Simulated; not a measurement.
# LaO3Mn, r2SCAN +U: a self-consistent calculation at fixed positions

Program: an electronic-structure code (development build), plane waves with its own PAW datasets. The cell is a slab in vacuum. It was generated, and needn't be a real material.

## Input

Lengths are in Å, energies in eV and positions fractional. Keys for the starting density, mixing and convergence are left out.

```yaml
crystal:
  lattice:
    - [3.840004, 0.0, 0.0]
    - [0.124648, -3.749365, 0.0]
    - [0.0, 0.0, 18.99998923]
  atoms:
    - { symbol: La, position: [0.000618, 0.987104, 0.44996406] }
    - { symbol: O, position: [0.064721, 0.46342, 0.54344097] }
    - { symbol: O, position: [0.471813, 0.430881, 0.44736868] }
    - { symbol: O, position: [0.526668, 0.979353, 0.55263133] }
    - { symbol: Mn, position: [0.486076, 0.496023, 0.55182763] }
kpoints:
  mp_grid: { grid: [5, 5, 1], shift: [0.0, 0.5, 0.0] }
magnetization:
  spin_polarized: true
scf:
  occupations: { method: fermi_dirac }
hamiltonian:
  pseudopotentials: { kind: paw }
  xc: r2scan
  hubbard:
    projectors: all-electron-ortho-atomic
    sites: [{ species: Mn, l: d, u_eff: 4.57 }]
efield:
  axis: 3
  dipole_correction: true
  amplitude: 0.091
basis:
  ecutwfc: 500
```

## Result

- Free energy: -11875.8731 eV per cell, -2375.1746 eV per atom (its zero depends on the PAW datasets)
- Energy extrapolated to zero smearing: -11875.8722 eV per cell
- Valence electrons: 44
- k-points at the start of the run: 13
- Spin: collinear
- Total spin moment of the cell: about 4.0 μB

Electrons near each atom are the smooth valence density's integral over a sphere (radii in Å: La 1.40, O 0.95, Mn 1.40). The spheres may overlap, only waves up to 11 Å⁻¹ are summed, and the values aren't ionic charges. The spin moments are the program's own, from other spheres that don't overlap.

| Atom | Electrons | Spin moment, μB |
|---|---|---|
| La 1 | 8.12 | 0.03 |
| O 2 | 5.86 | -0.04 |
| O 3 | 5.67 | 0.01 |
| O 4 | 5.76 | -0.04 |
| Mn 5 | 15.80 | 2.96 |

Eigenvalues of the Hubbard occupation matrices (spin up; spin down):

- Mn 5 3d: 0.48 0.96 0.99 0.99 0.99; 0.06 0.08 0.11 0.13 0.25

Long-wave Fourier components of the smooth valence density, as its integral over the cell times exp(-iG·r), in electrons:

| h k l | d, Å | Re | Im |
|---|---|---|---|
| 0 0 1 | 19.000 | -41.2 | 3.12 |
| 0 0 2 | 9.500 | 33.6 | -6.06 |
| 0 0 3 | 6.333 | -22.7 | 8.54 |
| 0 0 4 | 4.750 | 10.7 | -10.2 |
| 1 0 0 | 3.838 | -11.4 | -3.15 |
| 0 0 5 | 3.800 | 0.52 | 10.8 |
| 1 0 1 | 3.762 | 10.9 | -0.93 |
| 1 0 -1 | 3.762 | 10.3 | 6.91 |
| 0 1 0 | 3.749 | -10.5 | -2.52 |
| 0 1 1 | 3.678 | 9.57 | -0.93 |
| 0 1 -1 | 3.678 | 10.4 | 5.69 |
| 1 0 2 | 3.558 | -9.06 | 4.64 |
| 1 0 -2 | 3.558 | -7.98 | -9.70 |
| 0 1 2 | 3.488 | -7.75 | 4.15 |

This state isn't known to be the ground state.
